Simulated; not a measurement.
# Al2LiPd, PBE: a self-consistent calculation at fixed positions

Program: an electronic-structure code (development build), plane waves with its own PAW datasets. The cell is strained, with displaced atoms. It was generated, and needn't be a real material.

## Input

Lengths are in Å, energies in eV and positions fractional. Keys for the starting density, mixing and convergence are left out.

```yaml
crystal:
  lattice:
    - [-0.003596, 3.093748, 3.094895]
    - [3.091883, -0.00542, 3.096719]
    - [3.094039, 3.097728, -0.007576]
  atoms:
    - { symbol: Al, position: [0.232983, 0.26074, 0.270446] }
    - { symbol: Al, position: [0.691918, 0.784248, 0.688671] }
    - { symbol: Li, position: [0.045193, 0.970702, 0.98821] }
    - { symbol: Pd, position: [0.504916, 0.470664, 0.494878] }
kpoints:
  mp_grid: { grid: [5, 5, 5], shift: [0.0, 0.0, 0.0] }
magnetization:
  spin_polarized: false
scf:
  occupations: { method: fermi_dirac }
  lower_state_search: "off"
hamiltonian:
  pseudopotentials: { kind: paw }
  xc: pbe
basis:
  ecutwfc: 420
```

## Result

- Free energy: -8254.5015 eV per cell, -2063.6254 eV per atom (its zero depends on the PAW datasets)
- Energy extrapolated to zero smearing: -8254.4823 eV per cell
- Valence electrons: 27
- k-points at the start of the run: 63
- Spin: not polarised

Electrons near each atom are the smooth valence density's integral over a sphere (radii in Å: Al 1.40, Li 1.40, Pd 1.40). The spheres may overlap, only waves up to 11 Å⁻¹ are summed, and the values aren't ionic charges.

| Atom | Electrons |
|---|---|
| Al 1 | 2.15 |
| Al 2 | 2.20 |
| Li 3 | 3.09 |
| Pd 4 | 17.49 |

Long-wave Fourier components of the smooth valence density, as its integral over the cell times exp(-iG·r), in electrons:

| h k l | d, Å | Re | Im |
|---|---|---|---|
| 0 0 1 | 3.582 | -11.6 | -0.33 |
| 0 1 0 | 3.579 | -10.8 | -2.07 |
| 1 0 0 | 3.576 | -11.4 | -0.24 |
| 1 1 1 | 3.570 | -10.3 | -2.36 |
| 1 1 0 | 3.100 | 12.6 | 1.52 |
| 1 0 1 | 3.098 | 12.9 | -0.81 |
| 0 1 1 | 3.095 | 12.4 | 3.11 |
| 0 1 -1 | 2.195 | 9.64 | 1.45 |
| 1 0 -1 | 2.192 | 9.64 | -1.06 |
| 1 -1 0 | 2.190 | 9.33 | -2.51 |
| 1 1 2 | 2.189 | 9.50 | 1.83 |
| 2 1 1 | 2.188 | 9.50 | 0.74 |
| 1 2 1 | 2.188 | 9.07 | 3.21 |
| 1 1 -1 | 1.871 | -5.12 | -1.04 |

This state isn't known to be the ground state.
